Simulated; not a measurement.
# Tl2Y4, r2SCAN: a self-consistent calculation at fixed positions

Program: an electronic-structure code (development build), plane waves with its own PAW datasets. The cell is a known structure type with other elements put in, at an estimated volume. It was generated, and needn't be a real material.

## Input

Lengths are in Å, energies in eV and positions fractional. Keys for the starting density, mixing and convergence are left out.

```yaml
crystal:
  lattice:
    - [5.383188, 0.0, 0.0]
    - [-2.691594, 4.661979, 0.0]
    - [0.0, 0.0, 6.701056]
  atoms:
    - { symbol: Tl, position: [0.3333, 0.6667, 0.25] }
    - { symbol: Tl, position: [0.6666, 0.3333, 0.75] }
    - { symbol: "Y", position: [0.3333, 0.6667, 0.75] }
    - { symbol: "Y", position: [0.6666, 0.3333, 0.25] }
    - { symbol: "Y", position: [0.0, 0.0, 0.0] }
    - { symbol: "Y", position: [0.0, 0.0, 0.5] }
kpoints:
  mp_grid: { grid: [4, 4, 3], shift: [0.0, 0.0, 0.0] }
magnetization:
  spin_polarized: false
scf:
  occupations: { method: fermi_dirac }
  lower_state_search: "off"
hamiltonian:
  pseudopotentials: { kind: paw }
  xc: r2scan
basis:
  ecutwfc: 500
```

## Result

- Free energy: -38358.5060 eV per cell, -6393.0843 eV per atom (its zero depends on the PAW datasets)
- Energy extrapolated to zero smearing: -38358.3908 eV per cell
- Valence electrons: 70
- k-points at the start of the run: 14
- Spin: not polarised

Electrons near each atom are the smooth valence density's integral over a sphere (radii in Å: Tl 1.40, Y 1.40). The spheres may overlap, only waves up to 11 Å⁻¹ are summed, and the values aren't ionic charges.

| Atom | Electrons |
|---|---|
| Tl 1 | 11.47 |
| Tl 2 | 11.47 |
| Y 3 | 8.83 |
| Y 4 | 8.83 |
| Y 5 | 8.84 |
| Y 6 | 8.84 |

Long-wave Fourier components of the smooth valence density, as its integral over the cell times exp(-iG·r), in electrons:

| h k l | d, Å | Re | Im |
|---|---|---|---|
| 0 1 0 | 4.662 | -2.16 | 0.00 |
| 1 0 0 | 4.662 | -2.17 | -0.01 |
| 1 -1 0 | 4.662 | -2.17 | -0.01 |
| 0 1 1 | 3.827 | 3.66 | 0.00 |
| 0 1 -1 | 3.827 | -3.66 | 0.00 |
| 1 0 1 | 3.827 | -3.66 | 0.00 |
| 1 0 -1 | 3.827 | 3.66 | 0.00 |
| 1 -1 1 | 3.827 | 3.66 | 0.00 |
| 1 -1 -1 | 3.827 | -3.66 | 0.00 |
| 0 0 2 | 3.350 | -15.7 | 0.00 |
| 0 1 2 | 2.721 | 19.9 | 0.00 |
| 0 1 -2 | 2.721 | 19.9 | 0.00 |
| 1 0 2 | 2.721 | 19.9 | 0.00 |
| 1 0 -2 | 2.721 | 19.9 | 0.00 |

This state isn't known to be the ground state.
